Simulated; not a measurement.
# Cs4P6, r2SCAN: a self-consistent calculation at fixed positions

Program: an electronic-structure code (development build), plane waves with its own PAW datasets. The cell is a known structure type with other elements put in, at an estimated volume. It was generated, and needn't be a real material.

## Input

Lengths are in Å, energies in eV and positions fractional. Keys for the starting density, mixing and convergence are left out.

```yaml
crystal:
  lattice:
    - [-4.751361, 0.0, 4.440386]
    - [4.751361, 0.0, 4.440386]
    - [0.0, 7.209591, 4.440386]
  atoms:
    - { symbol: Cs, position: [0.718, 0.282, 0.0] }
    - { symbol: Cs, position: [0.282, 0.718, 0.0] }
    - { symbol: Cs, position: [0.75, 0.25, 0.5] }
    - { symbol: Cs, position: [0.25, 0.75, 0.5] }
    - { symbol: P, position: [0.1333, 0.1333, 0.147] }
    - { symbol: P, position: [0.2803, 0.2803, 0.853] }
    - { symbol: P, position: [0.8667, 0.8667, 0.853] }
    - { symbol: P, position: [0.7197, 0.7197, 0.147] }
    - { symbol: P, position: [0.8519, 0.8519, 0.2962] }
    - { symbol: P, position: [0.1481, 0.1481, 0.7038] }
kpoints:
  mp_grid: { grid: [3, 3, 3], shift: [0.0, 0.0, 0.5] }
magnetization:
  spin_polarized: false
scf:
  occupations: { method: fermi_dirac }
  lower_state_search: "off"
hamiltonian:
  pseudopotentials: { kind: paw }
  xc: r2scan
basis:
  ecutwfc: 500
```

## Result

- Free energy: -27304.0854 eV per cell, -2730.4085 eV per atom (its zero depends on the PAW datasets)
- Energy extrapolated to zero smearing: -27304.0847 eV per cell
- Valence electrons: 66
- k-points at the start of the run: 8
- Spin: not polarised

Electrons near each atom are the smooth valence density's integral over a sphere (radii in Å: Cs 1.40, P 1.39). The spheres may overlap, only waves up to 11 Å⁻¹ are summed, and the values aren't ionic charges.

| Atom | Electrons |
|---|---|
| Cs 1 | 6.74 |
| Cs 2 | 6.74 |
| Cs 3 | 6.71 |
| Cs 4 | 6.71 |
| P 5 | 4.84 |
| P 6 | 4.84 |
| P 7 | 4.84 |
| P 8 | 4.84 |
| P 9 | 4.82 |
| P 10 | 4.82 |

Long-wave Fourier components of the smooth valence density, as its integral over the cell times exp(-iG·r), in electrons:

| h k l | d, Å | Re | Im |
|---|---|---|---|
| 0 0 1 | 7.210 | 7.90 | 0.00 |
| 0 1 0 | 5.917 | 5.81 | 0.00 |
| 0 1 1 | 5.917 | 5.81 | 0.00 |
| 1 0 0 | 5.917 | 5.81 | 0.00 |
| 1 0 1 | 5.917 | 5.81 | 0.00 |
| 1 -1 0 | 4.751 | -1.20 | 0.00 |
| 1 1 1 | 4.440 | -4.72 | 0.00 |
| 1 -1 1 | 3.967 | 5.73 | 0.00 |
| 1 -1 -1 | 3.967 | 5.73 | 0.00 |
| 0 1 2 | 3.862 | -6.46 | 0.00 |
| 0 1 -1 | 3.862 | -6.46 | 0.00 |
| 1 0 2 | 3.862 | -6.46 | 0.00 |
| 1 0 -1 | 3.862 | -6.46 | 0.00 |
| 1 1 0 | 3.781 | 10.1 | 0.00 |

This state isn't known to be the ground state.
